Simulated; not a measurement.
# F3Mo, B3LYP: a self-consistent calculation at fixed positions

Program: an electronic-structure code (development build), plane waves with its own PAW datasets. The cell is a crystal's, with a point defect. It was generated, and needn't be a real material.

## Input

Lengths are in Å, energies in eV and positions fractional. Keys for the starting density, mixing and convergence are left out.

```yaml
crystal:
  lattice:
    - [3.834195, -0.076281, -0.032634]
    - [-0.076281, 3.929445, 0.127978]
    - [-0.032634, 0.127978, 3.93471]
  atoms:
    - { symbol: F, position: [0.521634, 0.02162, 0.036459], spin: 0.0 }
    - { symbol: F, position: [0.967552, 0.471073, 0.025911], spin: 0.0 }
    - { symbol: Mo, position: [0.037944, 0.038327, 0.513507], spin: 2.0 }
    - { symbol: F, position: [0.991394, 0.01014, 0.002079], spin: 0.0 }
kpoints:
  mp_grid: { grid: [3, 3, 3], shift: [0, 0, 0] }
magnetization:
  spin_polarized: true
scf:
  occupations: { method: fermi_dirac }
hamiltonian:
  pseudopotentials: { kind: paw }
  xc: b3lyp
basis:
  ecutwfc: 420
```

## Result

The hybrid ran on the mesh above. Its free energy and density were then corrected to a 5×5×5 mesh, by adding the change that a BLYP run showed between the two meshes.

- Free energy: -7391.5600 eV per cell, -1847.8900 eV per atom (its zero depends on the PAW datasets)
- Valence electrons: 35
- k-points at the start of the run: 14
- Spin: collinear
- Total spin moment of the cell: about 3.0 μB

Electrons near each atom are the smooth valence density's integral over a sphere (radii in Å: F 0.96, Mo 1.40). The spheres may overlap, only waves up to 11 Å⁻¹ are summed, and the values aren't ionic charges. The spin moments are the program's own, from other spheres that don't overlap.

| Atom | Electrons | Spin moment, μB |
|---|---|---|
| F 1 | 6.67 | -0.13 |
| F 2 | 6.70 | -0.05 |
| Mo 3 | 12.18 | 1.76 |
| F 4 | 6.85 | -0.20 |

Long-wave Fourier components of the smooth valence density, as the integral over the cell of the density times exp(-iG·r), in electrons:

| h k l | d, Å | Re | Im |
|---|---|---|---|
| 0 0 1 | 3.928 | 8.98 | -1.73 |
| 0 1 0 | 3.921 | 15.1 | -4.54 |
| 1 0 0 | 3.832 | 14.9 | 0.18 |
| 0 1 1 | 2.869 | -2.06 | -0.01 |
| 1 -1 0 | 2.795 | 1.75 | 0.46 |
| 1 0 -1 | 2.764 | -2.20 | 2.76 |
| 1 0 1 | 2.723 | -1.13 | 4.48 |
| 0 1 -1 | 2.690 | -1.56 | -0.45 |
| 1 1 0 | 2.689 | 1.31 | -3.75 |
| 1 -1 -1 | 2.341 | -10.3 | -1.89 |
| 1 1 1 | 2.255 | -8.42 | 4.00 |
| 1 -1 1 | 2.218 | -9.65 | 2.54 |
| 1 1 -1 | 2.185 | -8.59 | -0.08 |
| 0 0 2 | 1.964 | 15.4 | -3.77 |

This state isn't known to be the ground state. The atoms' spin moments are those before the correction to the finer mesh.
